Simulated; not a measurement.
# Sc4S6, Hartree-Fock: a self-consistent calculation at fixed positions

Program: an electronic-structure code (development build), plane waves with its own PAW datasets. The cell is a known structure type with other elements put in, at an estimated volume. It was generated, and needn't be a real material.

## Input

Lengths are in Å, energies in eV and positions fractional. Keys for the starting density, mixing and convergence are left out.

```yaml
crystal:
  lattice:
    - [6.643312, 0.0, 0.0]
    - [-3.321656, 5.753277, 0.0]
    - [-3.321656, 1.917756, 5.966681]
  atoms:
    - { symbol: Sc, position: [0.35007, 0.64993, 0.05021] }
    - { symbol: Sc, position: [0.14993, 0.85007, 0.44979] }
    - { symbol: Sc, position: [0.64993, 0.35007, 0.94979] }
    - { symbol: Sc, position: [0.85007, 0.14993, 0.55021] }
    - { symbol: S, position: [0.5526, 0.75, 0.75] }
    - { symbol: S, position: [0.25, 0.0526, 0.75] }
    - { symbol: S, position: [0.9474, 0.4474, 0.75] }
    - { symbol: S, position: [0.4474, 0.25, 0.25] }
    - { symbol: S, position: [0.75, 0.9474, 0.25] }
    - { symbol: S, position: [0.0526, 0.5526, 0.25] }
kpoints:
  mp_grid: { grid: [2, 2, 2], shift: [0, 0, 0] }
magnetization:
  spin_polarized: false
scf:
  occupations: { method: fermi_dirac }
hamiltonian:
  pseudopotentials: { kind: paw }
  xc: hf
basis:
  ecutwfc: 420
```

## Result

The hybrid ran on the mesh above. Its free energy and density were then corrected to a 4×4×3 mesh, by adding the change that a PBE run showed between the two meshes.

- Free energy: -13811.2130 eV per cell, -1381.1213 eV per atom (its zero depends on the PAW datasets)
- Valence electrons: 80
- k-points at the start of the run: 4
- Spin: not polarised

Electrons near each atom are the smooth valence density's integral over a sphere (radii in Å: Sc 1.40, S 1.32). The spheres may overlap, only waves up to 11 Å⁻¹ are summed, and the values aren't ionic charges.

| Atom | Electrons |
|---|---|
| Sc 1 | 9.11 |
| Sc 2 | 9.11 |
| Sc 3 | 9.11 |
| Sc 4 | 9.11 |
| S 5 | 5.53 |
| S 6 | 5.53 |
| S 7 | 5.53 |
| S 8 | 5.53 |
| S 9 | 5.53 |
| S 10 | 5.53 |

Long-wave Fourier components of the smooth valence density, as the integral over the cell of the density times exp(-iG·r), in electrons:

| h k l | d, Å | Re | Im |
|---|---|---|---|
| 0 1 1 | 4.840 | -13.2 | 0.00 |
| 1 0 -1 | 4.840 | -13.2 | 0.00 |
| 1 -1 0 | 4.840 | -13.2 | 0.00 |
| 1 -1 -2 | 3.532 | -19.5 | 0.00 |
| 1 0 1 | 3.532 | -19.5 | 0.00 |
| 0 1 -1 | 3.532 | -19.5 | 0.00 |
| 2 -1 -1 | 3.322 | 17.0 | 0.00 |
| 1 1 0 | 3.322 | 17.0 | 0.00 |
| 1 -2 -1 | 3.322 | 17.0 | 0.00 |
| 0 0 2 | 2.983 | 3.45 | 0.00 |
| 1 1 1 | 2.902 | 12.8 | 0.00 |
| 1 1 -1 | 2.902 | -12.8 | 0.00 |
| 1 -2 0 | 2.902 | 12.8 | 0.00 |
| 1 -2 -2 | 2.902 | -12.8 | 0.00 |

This state isn't known to be the ground state.
